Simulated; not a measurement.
# Si6N8, r2SCAN: a self-consistent calculation at fixed positions

Program: an electronic-structure code (development build), plane waves with its own PAW datasets. The cell is a known structure type with other elements put in, at an estimated volume. It was generated, and needn't be a real material.

## Input

Lengths are in Å, energies in eV and positions fractional. Keys for the starting density, mixing and convergence are left out.

```yaml
crystal:
  lattice:
    - [0.0, 3.794687, 3.794687]
    - [3.794687, 0.0, 3.794687]
    - [3.794687, 3.794687, 0.0]
  atoms:
    - { symbol: Si, position: [0.625, 0.625, 0.625] }
    - { symbol: Si, position: [0.125, 0.625, 0.625] }
    - { symbol: Si, position: [0.625, 0.625, 0.125] }
    - { symbol: Si, position: [0.625, 0.125, 0.625] }
    - { symbol: "N", position: [0.3808, 0.3808, 0.3808] }
    - { symbol: "N", position: [0.3924, 0.8692, 0.8692] }
    - { symbol: "N", position: [0.3808, 0.3808, 0.8576] }
    - { symbol: "N", position: [0.8692, 0.3924, 0.8692] }
    - { symbol: "N", position: [0.8576, 0.3808, 0.3808] }
    - { symbol: "N", position: [0.8692, 0.8692, 0.8692] }
    - { symbol: "N", position: [0.3808, 0.8576, 0.3808] }
    - { symbol: "N", position: [0.8692, 0.8692, 0.3924] }
    - { symbol: Si, position: [0.0, 0.0, 0.0] }
    - { symbol: Si, position: [0.25, 0.25, 0.25] }
kpoints:
  mp_grid: { grid: [4, 4, 4], shift: [0.0, 0.0, 0.0] }
magnetization:
  spin_polarized: false
scf:
  occupations: { method: fermi_dirac, width: 0.0439 }
  lower_state_search: "off"
hamiltonian:
  pseudopotentials: { kind: paw }
  xc: r2scan
basis:
  ecutwfc: 500
```

## Result

- Free energy: -6928.1574 eV per cell, -494.8684 eV per atom (its zero depends on the PAW datasets)
- Energy extrapolated to zero smearing: -6928.1574 eV per cell
- Valence electrons: 64
- k-points at the start of the run: 8
- Spin: not polarised

Electrons near each atom are the smooth valence density's integral over a sphere (radii in Å: Si 1.40, N 1.02). The spheres may overlap, only waves up to 11 Å⁻¹ are summed, and the values aren't ionic charges.

| Atom | Electrons |
|---|---|
| Si 1 | 5.86 |
| Si 2 | 5.86 |
| Si 3 | 5.86 |
| Si 4 | 5.86 |
| N 5 | 5.47 |
| N 6 | 5.47 |
| N 7 | 5.47 |
| N 8 | 5.47 |
| N 9 | 5.47 |
| N 10 | 5.47 |
| N 11 | 5.47 |
| N 12 | 5.47 |
| Si 13 | 5.86 |
| Si 14 | 5.86 |

Long-wave Fourier components of the smooth valence density, as its integral over the cell times exp(-iG·r), in electrons:

| h k l | d, Å | Re | Im |
|---|---|---|---|
| 1 1 1 | 4.382 | -2.24 | -2.24 |
| 0 0 1 | 4.382 | -2.24 | 2.24 |
| 0 1 0 | 4.382 | -2.24 | 2.24 |
| 1 0 0 | 4.382 | -2.24 | 2.24 |
| 0 1 -1 | 2.683 | 1.38 | 0.00 |
| 1 0 -1 | 2.683 | 1.38 | 0.00 |
| 1 1 2 | 2.683 | 1.38 | 0.00 |
| 1 2 1 | 2.683 | 1.38 | 0.00 |
| 1 -1 0 | 2.683 | 1.38 | 0.00 |
| 2 1 1 | 2.683 | 1.38 | 0.00 |
| 0 1 2 | 2.288 | 0.57 | 0.57 |
| 0 2 1 | 2.288 | 0.57 | 0.57 |
| 1 0 2 | 2.288 | 0.57 | 0.57 |
| 1 2 2 | 2.288 | 0.57 | -0.57 |

This state isn't known to be the ground state.
